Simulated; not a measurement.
# Y4Ni4, PBE: a self-consistent calculation at fixed positions

Program: an electronic-structure code (development build), plane waves with its own PAW datasets. The cell is disordered. It was generated, and needn't be a real material.

## Input

Lengths are in Å, energies in eV and positions fractional. Keys for the starting density, mixing and convergence are left out.

```yaml
crystal:
  lattice:
    - [5.302093, -0.445747, -0.028043]
    - [-0.857574, 5.592814, 0.473521]
    - [0.256599, -0.822663, 5.860608]
  atoms:
    - { symbol: "Y", position: [0.289419, 0.304848, 0.336808] }
    - { symbol: "Y", position: [0.188547, 0.072986, 0.843432] }
    - { symbol: "Y", position: [0.602514, 0.59326, 0.74638] }
    - { symbol: "Y", position: [0.728649, 0.106744, 0.541412] }
    - { symbol: Ni, position: [0.658265, 0.036005, 0.004981] }
    - { symbol: Ni, position: [0.285966, 0.79268, 0.380403] }
    - { symbol: Ni, position: [0.730895, 0.641595, 0.20153] }
    - { symbol: Ni, position: [0.092113, 0.5692, 0.828327] }
kpoints:
  mp_grid: { grid: [4, 3, 3], shift: [0.0, 0.5, 0.0] }
magnetization:
  spin_polarized: false
scf:
  occupations: { method: fermi_dirac }
  lower_state_search: "off"
hamiltonian:
  pseudopotentials: { kind: paw }
  xc: pbe
basis:
  ecutwfc: 420
```

## Result

- Free energy: -38751.8841 eV per cell, -4843.9855 eV per atom (its zero depends on the PAW datasets)
- Energy extrapolated to zero smearing: -38751.7566 eV per cell
- Valence electrons: 116
- k-points at the start of the run: 19
- Spin: not polarised

Electrons near each atom are the smooth valence density's integral over a sphere (radii in Å: Y 1.40, Ni 1.38). The spheres may overlap, only waves up to 11 Å⁻¹ are summed, and the values aren't ionic charges.

| Atom | Electrons |
|---|---|
| Y 1 | 8.99 |
| Y 2 | 9.01 |
| Y 3 | 9.03 |
| Y 4 | 9.06 |
| Ni 5 | 17.41 |
| Ni 6 | 17.30 |
| Ni 7 | 17.25 |
| Ni 8 | 17.38 |

Long-wave Fourier components of the smooth valence density, as its integral over the cell times exp(-iG·r), in electrons:

| h k l | d, Å | Re | Im |
|---|---|---|---|
| 0 0 1 | 5.909 | 8.96 | -2.21 |
| 0 1 0 | 5.514 | -0.58 | 19.6 |
| 1 0 0 | 5.170 | -7.55 | 2.55 |
| 1 -1 0 | 4.300 | -14.3 | 4.57 |
| 0 1 -1 | 4.137 | -7.89 | 1.66 |
| 1 0 1 | 3.963 | 8.84 | 31.0 |
| 0 1 1 | 3.933 | 11.9 | -5.27 |
| 1 0 -1 | 3.823 | -2.90 | 4.16 |
| 1 -1 1 | 3.599 | -5.65 | -8.15 |
| 1 1 0 | 3.400 | -10.2 | 5.47 |
| 1 -1 -1 | 3.367 | 6.64 | 13.3 |
| 1 1 -1 | 2.956 | -6.99 | 11.0 |
| 0 0 2 | 2.954 | -9.17 | 22.7 |
| 1 1 1 | 2.938 | -33.0 | 11.7 |

This state isn't known to be the ground state.
